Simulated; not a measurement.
# Hg2Cr4F8, PBE: a self-consistent calculation at fixed positions

Program: an electronic-structure code (development build), plane waves with its own PAW datasets. The cell is a known structure type with other elements put in, then strained and with its atoms displaced. It was generated, and needn't be a real material.

## Input

Lengths are in Å, energies in eV and positions fractional. Keys for the starting density, mixing and convergence are left out.

```yaml
crystal:
  lattice:
    - [0.013707, 4.532893, 4.432132]
    - [4.582447, -0.099559, 4.545398]
    - [4.49753, 4.561242, -0.014642]
  atoms:
    - { symbol: Hg, position: [0.400773, 0.359286, 0.348374] }
    - { symbol: Hg, position: [0.611831, 0.623454, 0.635559] }
    - { symbol: Cr, position: [0.005601, 0.9713, 0.031077] }
    - { symbol: Cr, position: [0.490884, 0.974384, 0.996396] }
    - { symbol: Cr, position: [0.015965, 0.012741, 0.465941] }
    - { symbol: Cr, position: [0.960175, 0.533041, 0.017932] }
    - { symbol: F, position: [0.203698, 0.244041, 0.267105] }
    - { symbol: F, position: [0.202722, 0.740066, 0.773373] }
    - { symbol: F, position: [0.199565, 0.233536, 0.824675] }
    - { symbol: F, position: [0.731507, 0.169779, 0.811757] }
    - { symbol: F, position: [0.853314, 0.193713, 0.233412] }
    - { symbol: F, position: [0.77261, 0.741883, 0.790084] }
    - { symbol: F, position: [0.264348, 0.808032, 0.236614] }
    - { symbol: F, position: [0.789845, 0.725618, 0.185419] }
kpoints:
  mp_grid: { grid: [4, 4, 4], shift: [0.5, 0.5, 0.0] }
magnetization:
  spin_polarized: false
scf:
  occupations: { method: fermi_dirac }
  lower_state_search: "off"
hamiltonian:
  pseudopotentials: { kind: paw }
  xc: pbe
basis:
  ecutwfc: 420
```

## Result

- Free energy: -47591.8066 eV per cell, -3399.4148 eV per atom (its zero depends on the PAW datasets)
- Energy extrapolated to zero smearing: -47591.3848 eV per cell
- Valence electrons: 152
- k-points at the start of the run: 32
- Spin: not polarised

Electrons near each atom are the smooth valence density's integral over a sphere (radii in Å: Hg 1.40, Cr 1.40, F 0.96). The spheres may overlap, only waves up to 11 Å⁻¹ are summed, and the values aren't ionic charges.

| Atom | Electrons |
|---|---|
| Hg 1 | 18.66 |
| Hg 2 | 18.67 |
| Cr 3 | 13.31 |
| Cr 4 | 13.78 |
| Cr 5 | 13.79 |
| Cr 6 | 14.48 |
| F 7 | 6.77 |
| F 8 | 6.74 |
| F 9 | 6.70 |
| F 10 | 6.70 |
| F 11 | 6.81 |
| F 12 | 6.76 |
| F 13 | 6.81 |
| F 14 | 6.88 |

Long-wave Fourier components of the smooth valence density, as its integral over the cell times exp(-iG·r), in electrons:

| h k l | d, Å | Re | Im |
|---|---|---|---|
| 0 1 0 | 5.359 | 7.70 | 5.02 |
| 0 0 1 | 5.226 | 13.7 | -7.75 |
| 1 1 1 | 5.206 | -10.8 | -1.31 |
| 1 0 0 | 5.183 | 7.46 | 1.00 |
| 1 0 1 | 4.595 | -0.42 | -2.61 |
| 0 1 1 | 4.532 | -5.42 | 2.95 |
| 1 1 0 | 4.494 | 0.97 | -5.43 |
| 0 1 -1 | 3.259 | 29.5 | 10.3 |
| 1 -1 0 | 3.251 | 29.6 | -4.80 |
| 1 2 1 | 3.226 | -28.4 | -13.3 |
| 1 1 2 | 3.203 | -28.8 | -2.81 |
| 2 1 1 | 3.169 | -29.2 | -2.18 |
| 1 0 -1 | 3.157 | 28.6 | 10.6 |
| 1 -1 1 | 2.801 | -32.0 | -8.36 |

This state isn't known to be the ground state.
